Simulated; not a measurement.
# Ba2HgAg2Ge2Ca, a composed functional: a self-consistent calculation at fixed positions

Program: an electronic-structure code (development build), plane waves with its own PAW datasets. The cell is a stack of two films. It was generated, and needn't be a real material.

## Input

Lengths are in Å, energies in eV and positions fractional. Keys for the starting density, mixing and convergence are left out.

```yaml
crystal:
  lattice:
    - [4.199871, -0.014402, 0.009212]
    - [-0.014402, 4.199465, 0.019725]
    - [0.02953, 0.063227, 13.367035]
  atoms:
    - { symbol: Ba, position: [0.670058, 0.846321, 0.402045] }
    - { symbol: Ba, position: [0.683433, 0.814099, 0.131356] }
    - { symbol: Hg, position: [0.157493, 0.318041, 0.273071] }
    - { symbol: Ag, position: [0.776828, 0.797469, 0.606552] }
    - { symbol: Ag, position: [0.223468, 0.237122, 0.60287] }
    - { symbol: Ge, position: [0.719523, 0.256576, 0.920743] }
    - { symbol: Ge, position: [0.748927, 0.261737, 0.72455] }
    - { symbol: Ca, position: [0.184958, 0.708266, 0.820729] }
kpoints:
  mp_grid: { grid: [4, 4, 2], shift: [0.0, 0.5, 0.5] }
magnetization:
  spin_polarized: false
scf:
  occupations: { method: fermi_dirac }
  lower_state_search: "off"
hamiltonian:
  pseudopotentials: { kind: paw }
  xc: { exchange: r2scan, correlation: pbe }
basis:
  ecutwfc: 500
```

## Result

- Free energy: -51388.4265 eV per cell, -6423.5533 eV per atom (its zero depends on the PAW datasets)
- Energy extrapolated to zero smearing: -51388.3406 eV per cell
- Valence electrons: 116
- k-points at the start of the run: 16
- Spin: not polarised

Electrons near each atom are the smooth valence density's integral over a sphere (radii in Å: Ba 1.40, Hg 1.40, Ag 1.40, Ge 1.40, Ca 1.40). The spheres may overlap, only waves up to 11 Å⁻¹ are summed, and the values aren't ionic charges.

| Atom | Electrons |
|---|---|
| Ba 1 | 7.43 |
| Ba 2 | 7.37 |
| Hg 3 | 18.65 |
| Ag 4 | 18.19 |
| Ag 5 | 18.11 |
| Ge 6 | 12.79 |
| Ge 7 | 13.07 |
| Ca 8 | 8.37 |

Long-wave Fourier components of the smooth valence density, as its integral over the cell times exp(-iG·r), in electrons:

| h k l | d, Å | Re | Im |
|---|---|---|---|
| 0 0 1 | 13.367 | -19.5 | 19.9 |
| 0 0 2 | 6.683 | -17.2 | -15.4 |
| 0 0 3 | 4.455 | 15.2 | 33.9 |
| 1 0 0 | 4.200 | 9.43 | 12.7 |
| 0 1 0 | 4.199 | 1.34 | -21.4 |
| 0 1 1 | 4.017 | -2.83 | 1.03 |
| 1 0 1 | 4.012 | -22.7 | 5.93 |
| 1 0 -1 | 4.002 | 12.1 | 7.70 |
| 0 1 -1 | 3.995 | -8.29 | -6.68 |
| 0 1 2 | 3.571 | 13.9 | 5.24 |
| 1 0 2 | 3.563 | -6.48 | 8.75 |
| 1 0 -2 | 3.549 | -12.5 | 13.2 |
| 0 1 -2 | 3.541 | 4.41 | 20.3 |
| 0 0 4 | 3.342 | -16.3 | -7.95 |

This state isn't known to be the ground state.
